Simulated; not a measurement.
# F4S4C4N2, PBE: a self-consistent calculation at fixed positions

Program: an electronic-structure code (development build), plane waves with its own PAW datasets. The cell is a known structure type with other elements put in, then strained and with its atoms displaced. It was generated, and needn't be a real material.

## Input

Lengths are in Å, energies in eV and positions fractional. Keys for the starting density, mixing and convergence are left out.

```yaml
crystal:
  lattice:
    - [4.564489, 3.047566, -0.07923]
    - [4.602049, -3.10323, -0.08621]
    - [0.348272, -0.009891, -7.530076]
  atoms:
    - { symbol: F, position: [0.714847, 0.160679, 0.447188] }
    - { symbol: F, position: [0.836287, 0.281923, 0.060107] }
    - { symbol: F, position: [0.279247, 0.836754, 0.551853] }
    - { symbol: F, position: [0.164805, 0.723877, 0.938785] }
    - { symbol: S, position: [0.233598, 0.352059, 0.327289] }
    - { symbol: S, position: [0.650773, 0.764897, 0.171635] }
    - { symbol: S, position: [0.754245, 0.655033, 0.676216] }
    - { symbol: S, position: [0.354249, 0.242509, 0.824807] }
    - { symbol: C, position: [0.529399, 0.24031, 0.394512] }
    - { symbol: C, position: [0.752661, 0.487042, 0.102696] }
    - { symbol: C, position: [0.476246, 0.753036, 0.60188] }
    - { symbol: C, position: [0.249342, 0.519101, 0.896604] }
    - { symbol: "N", position: [0.09427, 0.898897, 0.256921] }
    - { symbol: "N", position: [0.908926, 0.093758, 0.746481] }
kpoints:
  mp_grid: { grid: [4, 4, 3], shift: [0.5, 0.5, 0.0] }
magnetization:
  spin_polarized: false
scf:
  occupations: { method: fermi_dirac }
  lower_state_search: "off"
hamiltonian:
  pseudopotentials: { kind: paw }
  xc: pbe
basis:
  ecutwfc: 420
```

## Result

- Free energy: -8578.6608 eV per cell, -612.7615 eV per atom (its zero depends on the PAW datasets)
- Energy extrapolated to zero smearing: -8578.4573 eV per cell
- Valence electrons: 78
- k-points at the start of the run: 24
- Spin: not polarised

Electrons near each atom are the smooth valence density's integral over a sphere (radii in Å: F 0.96, S 1.32, C 1.06, N 1.02). The spheres may overlap, only waves up to 11 Å⁻¹ are summed, and the values aren't ionic charges.

| Atom | Electrons |
|---|---|
| F 1 | 7.21 |
| F 2 | 7.08 |
| F 3 | 7.13 |
| F 4 | 7.08 |
| S 5 | 5.56 |
| S 6 | 5.69 |
| S 7 | 5.70 |
| S 8 | 5.69 |
| C 9 | 6.28 |
| C 10 | 5.81 |
| C 11 | 6.04 |
| C 12 | 5.82 |
| N 13 | 4.28 |
| N 14 | 4.28 |

Long-wave Fourier components of the smooth valence density, as its integral over the cell times exp(-iG·r), in electrons:

| h k l | d, Å | Re | Im |
|---|---|---|---|
| 0 0 1 | 7.523 | -0.43 | 0.07 |
| 0 1 0 | 5.133 | 1.10 | 0.50 |
| 1 0 0 | 5.076 | 0.59 | 0.03 |
| 1 1 0 | 4.574 | 14.2 | 0.28 |
| 0 1 1 | 4.316 | -15.9 | 0.02 |
| 1 0 1 | 4.276 | 15.4 | 0.01 |
| 0 1 -1 | 4.168 | -5.29 | 0.00 |
| 1 0 -1 | 4.143 | 4.36 | 0.42 |
| 1 1 1 | 4.025 | -0.40 | 0.09 |
| 1 1 -1 | 3.802 | -0.19 | -0.65 |
| 0 0 2 | 3.761 | 4.48 | 0.28 |
| 0 1 2 | 3.090 | 7.99 | 0.23 |
| 1 -1 0 | 3.075 | -9.92 | 0.00 |
| 1 0 2 | 3.072 | 8.98 | 0.09 |

This state isn't known to be the ground state.
